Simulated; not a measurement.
# Se4Nb2Na2, PBEsol with spin-orbit coupling: a self-consistent calculation at fixed positions

Program: an electronic-structure code (development build), plane waves with its own PAW datasets. The cell is strained, with displaced atoms. It was generated, and needn't be a real material.

## Input

Lengths are in Å, energies in eV and positions fractional. Keys for the starting density, mixing and convergence are left out.

```yaml
crystal:
  lattice:
    - [1.746868, 3.048172, 0.00118]
    - [-1.752646, 3.051508, -0.00076]
    - [0.008578, 0.001071, 15.442753]
  atoms:
    - { symbol: Se, position: [0.370774, 0.330123, 0.141301] }
    - { symbol: Se, position: [0.692366, 0.710284, 0.643199] }
    - { symbol: Se, position: [0.359798, 0.31609, 0.353044] }
    - { symbol: Se, position: [0.671872, 0.653569, 0.848867] }
    - { symbol: Nb, position: [0.985491, 0.006617, 0.248067], spin: 1, spin_axis: [0.00056, 7.0e-05, 1.0] }
    - { symbol: Nb, position: [0.994122, 0.997987, 0.754428], spin: 1, spin_axis: [0.00056, 7.0e-05, 1.0] }
    - { symbol: Na, position: [0.073091, 0.910281, 0.989897] }
    - { symbol: Na, position: [0.960848, 0.015769, 0.512619] }
kpoints:
  mp_grid: { grid: [6, 6, 2], shift: [0.5, 0.0, 0.5] }
magnetization:
  noncollinear: true
  spin_orbit: true
scf:
  occupations: { method: fermi_dirac }
hamiltonian:
  pseudopotentials: { kind: paw_fr }
  xc: pbesol
basis:
  ecutwfc: 420
```

## Result

- Free energy: -33649.7184 eV per cell, -4206.2148 eV per atom (its zero depends on the PAW datasets)
- Energy extrapolated to zero smearing: -33649.7060 eV per cell
- Valence electrons: 108
- k-points at the start of the run: 72
- Spin: spinor wavefunctions, with every site's spin moment under 0.01 μB

Electrons near each atom are the smooth valence density's integral over a sphere (radii in Å: Se 1.40, Nb 1.40, Na 1.40). The spheres may overlap, only waves up to 11 Å⁻¹ are summed, and the values aren't ionic charges.

| Atom | Electrons |
|---|---|
| Se 1 | 15.21 |
| Se 2 | 15.21 |
| Se 3 | 15.21 |
| Se 4 | 15.39 |
| Nb 5 | 11.44 |
| Nb 6 | 11.53 |
| Na 7 | 8.28 |
| Na 8 | 8.31 |

Long-wave Fourier components of the smooth valence density, as its integral over the cell times exp(-iG·r), in electrons:

| h k l | d, Å | Re | Im |
|---|---|---|---|
| 0 0 1 | 15.443 | 0.33 | 1.60 |
| 0 0 2 | 7.721 | -22.0 | -0.57 |
| 0 0 3 | 5.148 | -1.26 | 1.85 |
| 0 0 4 | 3.861 | -12.5 | -4.68 |
| 0 0 5 | 3.088 | 2.41 | 4.41 |
| 1 1 0 | 3.050 | 4.70 | 6.56 |
| 0 1 0 | 3.038 | 7.33 | 2.75 |
| 1 0 0 | 3.033 | 2.52 | 3.08 |
| 1 1 1 | 2.992 | 32.2 | -4.97 |
| 1 1 -1 | 2.992 | -24.6 | 2.26 |
| 0 1 -1 | 2.981 | 28.0 | 1.53 |
| 0 1 1 | 2.980 | -34.6 | 4.19 |
| 1 0 1 | 2.977 | -29.4 | -0.13 |
| 1 0 -1 | 2.975 | 26.7 | -10.3 |

This state isn't known to be the ground state.
